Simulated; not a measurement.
# YSe2Tl, r2SCAN: a self-consistent calculation at fixed positions

Program: an electronic-structure code (development build), plane waves with its own PAW datasets. The cell is a known structure type with other elements put in, at an estimated volume. It was generated, and needn't be a real material.

## Input

Lengths are in Å, energies in eV and positions fractional. Keys for the starting density, mixing and convergence are left out.

```yaml
crystal:
  lattice:
    - [2.063005, 3.573223, 0.0]
    - [-2.063005, 3.573223, 0.0]
    - [0.0, -2.382149, 7.791608]
  atoms:
    - { symbol: "Y", position: [0.0, 0.0, 0.0] }
    - { symbol: Se, position: [0.27, 0.27, 0.81] }
    - { symbol: Se, position: [0.73, 0.73, 0.19] }
    - { symbol: Tl, position: [0.5, 0.5, 0.5] }
kpoints:
  mp_grid: { grid: [5, 5, 3], shift: [0.5, 0.5, 0.0] }
magnetization:
  spin_polarized: false
scf:
  occupations: { method: fermi_dirac }
  lower_state_search: "off"
hamiltonian:
  pseudopotentials: { kind: paw }
  xc: r2scan
basis:
  ecutwfc: 500
```

## Result

- Free energy: -26280.9303 eV per cell, -6570.2326 eV per atom (its zero depends on the PAW datasets)
- Energy extrapolated to zero smearing: -26280.9303 eV per cell
- Valence electrons: 56
- k-points at the start of the run: 24
- Spin: not polarised

Electrons near each atom are the smooth valence density's integral over a sphere (radii in Å: Y 1.40, Se 1.40, Tl 1.40). The spheres may overlap, only waves up to 11 Å⁻¹ are summed, and the values aren't ionic charges.

| Atom | Electrons |
|---|---|
| Y 1 | 8.83 |
| Se 2 | 15.18 |
| Se 3 | 15.18 |
| Tl 4 | 11.15 |

Long-wave Fourier components of the smooth valence density, as the integral over the cell of the density times exp(-iG·r), in electrons:

| h k l | d, Å | Re | Im |
|---|---|---|---|
| 0 0 1 | 7.792 | 9.03 | 0.00 |
| 0 0 2 | 3.896 | -3.12 | 0.00 |
| 0 1 0 | 3.532 | -4.99 | 0.00 |
| 1 0 0 | 3.532 | -4.99 | 0.00 |
| 1 1 -1 | 3.532 | -4.99 | 0.00 |
| 0 1 -1 | 3.417 | -9.18 | 0.00 |
| 1 0 -1 | 3.417 | -9.18 | 0.00 |
| 1 1 0 | 3.417 | -9.18 | 0.00 |
| 0 1 1 | 3.049 | 31.8 | 0.00 |
| 1 0 1 | 3.049 | 31.8 | 0.00 |
| 1 1 -2 | 3.049 | 31.8 | 0.00 |
| 0 1 -2 | 2.839 | -14.1 | 0.00 |
| 1 0 -2 | 2.839 | -14.1 | 0.00 |
| 1 1 1 | 2.839 | -14.1 | 0.00 |

This state isn't known to be the ground state.
